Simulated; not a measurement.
# As2CaZn2, HSE06: a self-consistent calculation at fixed positions

Program: an electronic-structure code (development build), plane waves with its own PAW datasets. The cell is strained, with displaced atoms. It was generated, and needn't be a real material.

## Input

Lengths are in Å, energies in eV and positions fractional. Keys for the starting density, mixing and convergence are left out.

```yaml
crystal:
  lattice:
    - [4.168867, -0.016506, 0.027767]
    - [-2.098728, 3.587113, -0.011122]
    - [0.046767, 0.00537, 6.998019]
  atoms:
    - { symbol: As, position: [0.307723, 0.659676, 0.246684] }
    - { symbol: As, position: [0.629932, 0.304477, 0.720593] }
    - { symbol: Ca, position: [0.013769, 0.972559, 0.995549] }
    - { symbol: Zn, position: [0.343754, 0.676491, 0.623714] }
    - { symbol: Zn, position: [0.612666, 0.283189, 0.343477] }
kpoints:
  mp_grid: { grid: [3, 3, 2], shift: [0, 0, 0] }
magnetization:
  spin_polarized: false
scf:
  occupations: { method: fermi_dirac }
hamiltonian:
  pseudopotentials: { kind: paw }
  xc: hse06
basis:
  ecutwfc: 420
```

## Result

The hybrid ran on the mesh above. Its free energy and density were then corrected to a 5×5×3 mesh, by adding the change that a PBE run showed between the two meshes.

- Free energy: -18173.6612 eV per cell, -3634.7322 eV per atom (its zero depends on the PAW datasets)
- Valence electrons: 64
- k-points at the start of the run: 10
- Spin: not polarised

Electrons near each atom are the smooth valence density's integral over a sphere (radii in Å: As 1.40, Ca 1.40, Zn 1.40). The spheres may overlap, only waves up to 11 Å⁻¹ are summed, and the values aren't ionic charges.

| Atom | Electrons |
|---|---|
| As 1 | 14.36 |
| As 2 | 14.32 |
| Ca 3 | 8.43 |
| Zn 4 | 11.33 |
| Zn 5 | 11.34 |

Long-wave Fourier components of the smooth valence density, as its integral over the cell times exp(-iG·r), in electrons:

| h k l | d, Å | Re | Im |
|---|---|---|---|
| 0 0 1 | 6.997 | -7.62 | -1.42 |
| 1 -1 0 | 3.615 | -14.7 | -2.75 |
| 1 0 0 | 3.590 | -17.5 | -4.58 |
| 0 1 0 | 3.579 | -9.55 | -0.77 |
| 0 0 2 | 3.499 | -18.6 | -4.85 |
| 1 -1 1 | 3.226 | 18.0 | 1.42 |
| 1 0 1 | 3.210 | 6.61 | -1.21 |
| 1 -1 -1 | 3.197 | 5.74 | -2.94 |
| 0 1 1 | 3.188 | 16.1 | 3.30 |
| 0 1 -1 | 3.184 | 3.96 | 1.06 |
| 1 0 -1 | 3.178 | 21.7 | 0.96 |
| 1 -1 2 | 2.528 | 25.4 | 4.11 |
| 1 0 2 | 2.521 | 6.83 | 1.32 |
| 0 1 2 | 2.504 | 23.6 | 7.54 |

This state isn't known to be the ground state.
